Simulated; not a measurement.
# Si2PrAg2, a composed functional: a self-consistent calculation at fixed positions

Program: an electronic-structure code (development build), plane waves with its own PAW datasets. The cell is a known structure type with other elements put in, then strained and with its atoms displaced. It was generated, and needn't be a real material.

## Input

Lengths are in Å, energies in eV and positions fractional. Keys for the starting density, mixing and convergence are left out.

```yaml
crystal:
  lattice:
    - [-0.041721, 4.303106, -0.007092]
    - [4.297246, -0.041721, 0.098037]
    - [2.014761, 2.138867, -5.090277]
  atoms:
    - { symbol: Si, position: [0.338641, 0.291939, 0.289043] }
    - { symbol: Si, position: [0.550684, 0.611051, 0.828778] }
    - { symbol: Pr, position: [0.017249, 0.986686, 0.04818] }
    - { symbol: Ag, position: [0.736845, 0.196145, 0.493756] }
    - { symbol: Ag, position: [0.2394, 0.814441, 0.518234] }
kpoints:
  mp_grid: { grid: [5, 5, 4], shift: [0.0, 0.0, 0.5] }
magnetization:
  spin_polarized: false
scf:
  occupations: { method: fermi_dirac, width: 0.0436 }
  lower_state_search: "off"
hamiltonian:
  pseudopotentials: { kind: paw }
  xc: { exchange: slater, correlation: lyp }
basis:
  ecutwfc: 420
```

## Result

- Free energy: -22672.3729 eV per cell, -4534.4746 eV per atom (its zero depends on the PAW datasets)
- Energy extrapolated to zero smearing: -22672.3108 eV per cell
- Valence electrons: 59
- k-points at the start of the run: 50
- Spin: not polarised

Electrons near each atom are the smooth valence density's integral over a sphere (radii in Å: Si 1.40, Pr 1.40, Ag 1.40). The spheres may overlap, only waves up to 11 Å⁻¹ are summed, and the values aren't ionic charges.

| Atom | Electrons |
|---|---|
| Si 1 | 4.32 |
| Si 2 | 3.34 |
| Pr 3 | 10.44 |
| Ag 4 | 18.45 |
| Ag 5 | 18.58 |

Long-wave Fourier components of the smooth valence density, as its integral over the cell times exp(-iG·r), in electrons:

| h k l | d, Å | Re | Im |
|---|---|---|---|
| 0 0 1 | 5.132 | -22.9 | -1.86 |
| 0 1 0 | 4.026 | 16.6 | -0.39 |
| 1 0 1 | 3.972 | 6.78 | -3.00 |
| 1 0 0 | 3.964 | 4.52 | -1.95 |
| 0 1 1 | 3.899 | -8.76 | -0.53 |
| 1 -1 0 | 3.069 | -16.0 | -3.61 |
| 1 1 1 | 3.010 | -15.4 | -1.25 |
| 0 1 -1 | 2.736 | -1.38 | 2.62 |
| 1 0 2 | 2.681 | 0.62 | -3.39 |
| 1 0 -1 | 2.675 | 3.53 | 1.18 |
| 1 -1 1 | 2.674 | 25.7 | -0.53 |
| 1 1 0 | 2.631 | 25.3 | 0.60 |
| 0 1 2 | 2.619 | 15.4 | -3.55 |
| 1 -1 -1 | 2.595 | 24.8 | 3.69 |

This state isn't known to be the ground state.
